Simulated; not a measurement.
# Pd2Mn6N2, PBE: a self-consistent calculation at fixed positions

Program: an electronic-structure code (development build), plane waves with its own PAW datasets. The cell is strained, with displaced atoms. It was generated, and needn't be a real material.

## Input

Lengths are in Å, energies in eV and positions fractional. Keys for the starting density, mixing and convergence are left out.

```yaml
crystal:
  lattice:
    - [4.028502, -0.003433, -3.983138]
    - [-0.018947, 4.037121, -0.015514]
    - [4.047882, -0.034462, 4.002519]
  atoms:
    - { symbol: Pd, position: [0.993853, 0.994075, 0.008616] }
    - { symbol: Pd, position: [0.483956, 0.99285, 0.504066] }
    - { symbol: Mn, position: [0.244474, 0.500908, 0.743153] }
    - { symbol: Mn, position: [0.735285, 0.503511, 0.244414] }
    - { symbol: Mn, position: [0.007492, 0.002468, 0.475576] }
    - { symbol: Mn, position: [0.497266, 0.012242, 0.990835] }
    - { symbol: Mn, position: [0.260926, 0.518169, 0.25033] }
    - { symbol: Mn, position: [0.751784, 0.500998, 0.763657] }
    - { symbol: "N", position: [0.000606, 0.491691, 0.506534] }
    - { symbol: "N", position: [0.505761, 0.514949, 0.007145] }
kpoints:
  mp_grid: { grid: [3, 5, 3], shift: [0.5, 0.5, 0.0] }
magnetization:
  spin_polarized: false
scf:
  occupations: { method: fermi_dirac }
  lower_state_search: "off"
hamiltonian:
  pseudopotentials: { kind: paw }
  xc: pbe
basis:
  ecutwfc: 420
```

## Result

- Free energy: -38104.9715 eV per cell, -3810.4971 eV per atom (its zero depends on the PAW datasets)
- Energy extrapolated to zero smearing: -38104.6566 eV per cell
- Valence electrons: 136
- k-points at the start of the run: 23
- Spin: not polarised

Electrons near each atom are the smooth valence density's integral over a sphere (radii in Å: Pd 1.40, Mn 1.40, N 1.02). The spheres may overlap, only waves up to 11 Å⁻¹ are summed, and the values aren't ionic charges.

| Atom | Electrons |
|---|---|
| Pd 1 | 17.22 |
| Pd 2 | 17.23 |
| Mn 3 | 14.62 |
| Mn 4 | 14.71 |
| Mn 5 | 14.61 |
| Mn 6 | 14.63 |
| Mn 7 | 14.70 |
| Mn 8 | 14.67 |
| N 9 | 4.97 |
| N 10 | 5.07 |

Long-wave Fourier components of the smooth valence density, as its integral over the cell times exp(-iG·r), in electrons:

| h k l | d, Å | Re | Im |
|---|---|---|---|
| 0 0 1 | 5.692 | 1.13 | -1.80 |
| 1 0 0 | 5.665 | -1.48 | -1.72 |
| 1 0 1 | 4.038 | -3.89 | 3.68 |
| 0 1 0 | 4.037 | -3.87 | 1.98 |
| 1 0 -1 | 3.993 | -3.86 | 5.27 |
| 0 1 -1 | 3.312 | -2.18 | 1.18 |
| 1 -1 0 | 3.289 | 0.32 | -1.61 |
| 1 1 0 | 3.286 | 2.33 | -1.69 |
| 0 1 1 | 3.274 | 0.67 | -1.66 |
| 1 -1 1 | 2.868 | 8.82 | -6.16 |
| 1 1 -1 | 2.850 | 8.69 | 8.06 |
| 0 0 2 | 2.846 | 8.03 | 2.03 |
| 1 1 1 | 2.842 | 8.22 | -4.55 |
| 2 0 0 | 2.832 | 8.41 | 1.25 |

This state isn't known to be the ground state.
